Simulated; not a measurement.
# Bi2Cd2Br2S4Ba6Si6Zn6, RPBE: a self-consistent calculation at fixed positions

Program: an electronic-structure code (development build), plane waves with its own PAW datasets. The cell is a stack of two films. It was generated, and needn't be a real material.

## Input

Lengths are in Å, energies in eV and positions fractional. Keys for the starting density, mixing and convergence are left out.

```yaml
crystal:
  lattice:
    - [4.140444, 0.056154, 0.037652]
    - [-0.128816, -9.662345, -0.076861]
    - [0.165568, 0.147336, 18.264051]
  atoms:
    - { symbol: Bi, position: [0.416088, 0.658765, 0.164519] }
    - { symbol: Bi, position: [0.953336, 0.05884, 0.118458] }
    - { symbol: Cd, position: [0.931661, 0.861565, 0.31181] }
    - { symbol: Cd, position: [0.951212, 0.36409, 0.309176] }
    - { symbol: Br, position: [0.921343, 0.436211, 0.07249] }
    - { symbol: Br, position: [0.40958, 0.277675, 0.21326] }
    - { symbol: S, position: [0.933154, 0.616552, 0.25188] }
    - { symbol: S, position: [0.436367, 0.087284, 0.030875] }
    - { symbol: S, position: [0.440202, 0.905568, 0.213838] }
    - { symbol: S, position: [0.971719, 0.799025, 0.068453] }
    - { symbol: Ba, position: [0.21756, 0.276972, 0.518339] }
    - { symbol: Ba, position: [0.726704, 0.289428, 0.734055] }
    - { symbol: Ba, position: [0.223221, 0.284121, 0.951961] }
    - { symbol: Ba, position: [0.230944, 0.776252, 0.520572] }
    - { symbol: Ba, position: [0.692949, 0.784212, 0.740155] }
    - { symbol: Ba, position: [0.207072, 0.765361, 0.947331] }
    - { symbol: Si, position: [0.25127, 0.53984, 0.376069] }
    - { symbol: Si, position: [0.720754, 0.541597, 0.603383] }
    - { symbol: Si, position: [0.228519, 0.524013, 0.801825] }
    - { symbol: Si, position: [0.719884, 0.030235, 0.448432] }
    - { symbol: Si, position: [0.239713, 0.038071, 0.661786] }
    - { symbol: Si, position: [0.732416, 0.036959, 0.881224] }
    - { symbol: Zn, position: [0.217513, 0.03041, 0.381357] }
    - { symbol: Zn, position: [0.732151, 0.028915, 0.594387] }
    - { symbol: Zn, position: [0.218109, 0.042099, 0.806463] }
    - { symbol: Zn, position: [0.718639, 0.531024, 0.454355] }
    - { symbol: Zn, position: [0.217755, 0.529105, 0.664506] }
    - { symbol: Zn, position: [0.735073, 0.549419, 0.884179] }
kpoints:
  mp_grid: { grid: [4, 2, 1], shift: [0.5, 0.5, 0.5] }
magnetization:
  spin_polarized: false
scf:
  occupations: { method: gaussian, width: 0.1228 }
  lower_state_search: "off"
hamiltonian:
  pseudopotentials: { kind: paw }
  xc: rpbe
basis:
  ecutwfc: 420
```

## Result

- Free energy: -110091.1723 eV per cell, -3931.8276 eV per atom (its zero depends on the PAW datasets)
- Energy extrapolated to zero smearing: -110091.1203 eV per cell
- Valence electrons: 264
- k-points at the start of the run: 4
- Spin: not polarised

Electrons near each atom are the smooth valence density's integral over a sphere (radii in Å: Bi 1.40, Cd 1.40, Br 1.40, S 1.32, Ba 1.40, Si 1.40, Zn 1.40). The spheres may overlap, only waves up to 11 Å⁻¹ are summed, and the values aren't ionic charges.

| Atom | Electrons |
|---|---|
| Bi 1 | 12.73 |
| Bi 2 | 12.68 |
| Cd 3 | 18.74 |
| Cd 4 | 18.73 |
| Br 5 | 6.12 |
| Br 6 | 6.07 |
| S 7 | 5.38 |
| S 8 | 5.45 |
| S 9 | 5.31 |
| S 10 | 5.48 |
| Ba 11 | 7.38 |
| Ba 12 | 7.41 |
| Ba 13 | 7.50 |
| Ba 14 | 7.39 |
| Ba 15 | 7.39 |
| Ba 16 | 7.57 |
| Si 17 | 3.22 |
| Si 18 | 3.30 |
| Si 19 | 3.25 |
| Si 20 | 3.24 |
| Si 21 | 3.28 |
| Si 22 | 3.16 |
| Zn 23 | 11.40 |
| Zn 24 | 11.37 |
| Zn 25 | 11.31 |
| Zn 26 | 11.26 |
| Zn 27 | 11.48 |
| Zn 28 | 11.22 |

Long-wave Fourier components of the smooth valence density, as its integral over the cell times exp(-iG·r), in electrons:

| h k l | d, Å | Re | Im |
|---|---|---|---|
| 0 0 1 | 18.260 | -9.12 | -24.0 |
| 0 1 0 | 9.659 | 3.88 | 8.02 |
| 0 0 2 | 9.130 | -21.1 | 7.73 |
| 0 1 -1 | 8.594 | -4.39 | 6.59 |
| 0 1 1 | 8.483 | 9.24 | -2.04 |
| 0 1 -2 | 6.688 | -1.08 | -0.09 |
| 0 1 2 | 6.584 | 4.01 | -9.77 |
| 0 0 3 | 6.087 | 8.00 | 4.58 |
| 0 1 -3 | 5.186 | 5.65 | 4.42 |
| 0 1 3 | 5.114 | -4.59 | -18.8 |
| 0 2 0 | 4.829 | 32.3 | -0.05 |
| 0 2 -1 | 4.687 | -41.2 | -25.4 |
| 0 2 1 | 4.651 | 9.60 | -0.95 |
| 0 0 4 | 4.565 | -12.8 | -15.3 |

This state isn't known to be the ground state.
